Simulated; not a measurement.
# Sn2Lu2Ag2, r2SCAN: a self-consistent calculation at fixed positions

Program: an electronic-structure code (development build), plane waves with its own PAW datasets. The cell is strained, with displaced atoms. It was generated, and needn't be a real material.

## Input

Lengths are in Å, energies in eV and positions fractional. Keys for the starting density, mixing and convergence are left out.

```yaml
crystal:
  lattice:
    - [4.739415, 0.055857, -0.009126]
    - [-2.321334, 4.05268, -0.033371]
    - [-0.01424, -0.068345, 7.395512]
  atoms:
    - { symbol: Sn, position: [0.337279, 0.670098, 0.273359] }
    - { symbol: Sn, position: [0.676737, 0.320235, 0.779639] }
    - { symbol: Lu, position: [0.990766, 0.988325, 0.000498] }
    - { symbol: Lu, position: [0.003602, 0.994998, 0.505573] }
    - { symbol: Ag, position: [0.329862, 0.665596, 0.686426] }
    - { symbol: Ag, position: [0.661814, 0.331492, 0.183912] }
kpoints:
  mp_grid: { grid: [4, 5, 3], shift: [0.5, 0.5, 0.5] }
magnetization:
  spin_polarized: false
scf:
  occupations: { method: fermi_dirac }
  lower_state_search: "off"
hamiltonian:
  pseudopotentials: { kind: paw }
  xc: r2scan
basis:
  ecutwfc: 500
```

## Result

- Free energy: -56775.7768 eV per cell, -9462.6295 eV per atom (its zero depends on the PAW datasets)
- Energy extrapolated to zero smearing: -56775.7604 eV per cell
- Valence electrons: 116
- k-points at the start of the run: 30
- Spin: not polarised

Electrons near each atom are the smooth valence density's integral over a sphere (radii in Å: Sn 1.40, Lu 1.40, Ag 1.40). The spheres may overlap, only waves up to 11 Å⁻¹ are summed, and the values aren't ionic charges.

| Atom | Electrons |
|---|---|
| Sn 1 | 12.36 |
| Sn 2 | 12.39 |
| Lu 3 | 22.75 |
| Lu 4 | 22.74 |
| Ag 5 | 18.19 |
| Ag 6 | 18.19 |

Long-wave Fourier components of the smooth valence density, as the integral over the cell of the density times exp(-iG·r), in electrons:

| h k l | d, Å | Re | Im |
|---|---|---|---|
| 0 0 1 | 7.394 | 0.76 | 0.76 |
| 1 0 0 | 4.140 | 14.6 | 0.75 |
| 0 1 0 | 4.079 | 15.3 | 1.66 |
| 1 -1 0 | 4.056 | 13.2 | -0.78 |
| 0 0 2 | 3.697 | 0.12 | -16.1 |
| 1 0 -1 | 3.632 | -6.65 | 12.2 |
| 0 1 -1 | 3.600 | 5.90 | -12.7 |
| 1 0 1 | 3.593 | 5.81 | 15.9 |
| 1 -1 1 | 3.566 | -7.45 | -12.5 |
| 1 -1 -1 | 3.547 | 6.87 | -10.6 |
| 0 1 1 | 3.544 | -6.14 | -10.8 |
| 1 0 -2 | 2.775 | 48.3 | -4.17 |
| 0 1 -2 | 2.765 | 46.7 | -3.51 |
| 1 -1 2 | 2.741 | 48.0 | 2.52 |

This state isn't known to be the ground state.
